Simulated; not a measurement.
# W4Sc2, a composed functional: a self-consistent calculation at fixed positions

Program: an electronic-structure code (development build), plane waves with its own PAW datasets. The cell is a known structure type with other elements put in, then strained and with its atoms displaced. It was generated, and needn't be a real material.

## Input

Lengths are in Å, energies in eV and positions fractional. Keys for the starting density, mixing and convergence are left out.

```yaml
crystal:
  lattice:
    - [0.037501, 3.948073, 3.819077]
    - [4.047037, -0.041515, 3.898093]
    - [4.023798, 4.00385, -0.018276]
  atoms:
    - { symbol: W, position: [0.668826, 0.604365, 0.630953], spin: 1.0 }
    - { symbol: W, position: [0.148827, 0.621015, 0.636046], spin: 1.0 }
    - { symbol: W, position: [0.639648, 0.628468, 0.153843], spin: 1.0 }
    - { symbol: W, position: [0.6541, 0.109092, 0.631052], spin: 1.0 }
    - { symbol: Sc, position: [0.017632, 0.008096, 0.012758], spin: 0.0 }
    - { symbol: Sc, position: [0.262806, 0.248793, 0.260385], spin: 0.0 }
kpoints:
  mp_grid: { grid: [2, 2, 2], shift: [0, 0, 0] }
magnetization:
  spin_polarized: true
scf:
  occupations: { method: fermi_dirac }
hamiltonian:
  pseudopotentials: { kind: paw }
  xc:
    exchange: pbe
    correlation: pbe
    exx: { coeff: 0.233, omega: 0.21 }
basis:
  ecutwfc: 420
```

## Result

The hybrid ran on the mesh above. Its free energy and density were then corrected to a 4×4×4 mesh, by adding the change that a PBE run showed between the two meshes.

- Free energy: -45812.8895 eV per cell, -7635.4816 eV per atom (its zero depends on the PAW datasets)
- Valence electrons: 78
- k-points at the start of the run: 8
- Spin: collinear
- Total spin moment of the cell: about 0.0 μB

Electrons near each atom are the smooth valence density's integral over a sphere (radii in Å: W 1.40, Sc 1.40). The spheres may overlap, only waves up to 11 Å⁻¹ are summed, and the values aren't ionic charges. The spin moments are the program's own, from other spheres that don't overlap.

| Atom | Electrons | Spin moment, μB |
|---|---|---|
| W 1 | 12.37 | -0.09 |
| W 2 | 12.39 | -0.21 |
| W 3 | 12.35 | 0.14 |
| W 4 | 12.33 | 0.21 |
| Sc 5 | 9.32 | -0.01 |
| Sc 6 | 9.33 | 0.00 |

Long-wave Fourier components of the smooth valence density, as its integral over the cell times exp(-iG·r), in electrons:

| h k l | d, Å | Re | Im |
|---|---|---|---|
| 0 1 0 | 4.628 | -6.62 | 5.77 |
| 0 0 1 | 4.590 | -7.38 | 5.59 |
| 1 1 1 | 4.561 | -8.23 | -4.98 |
| 1 0 0 | 4.504 | -3.79 | 8.02 |
| 0 1 1 | 4.016 | 1.79 | -0.74 |
| 1 0 1 | 3.996 | -0.45 | -0.23 |
| 1 1 0 | 3.866 | -0.57 | -0.61 |
| 1 1 2 | 2.838 | 12.1 | -1.30 |
| 1 -1 0 | 2.827 | 11.6 | -0.94 |
| 0 1 -1 | 2.814 | 11.8 | 0.29 |
| 1 2 1 | 2.807 | 11.1 | -5.18 |
| 1 0 -1 | 2.764 | 11.4 | -2.86 |
| 2 1 1 | 2.745 | 11.3 | -2.60 |
| 0 2 1 | 2.426 | 10.6 | 14.0 |

This state isn't known to be the ground state.
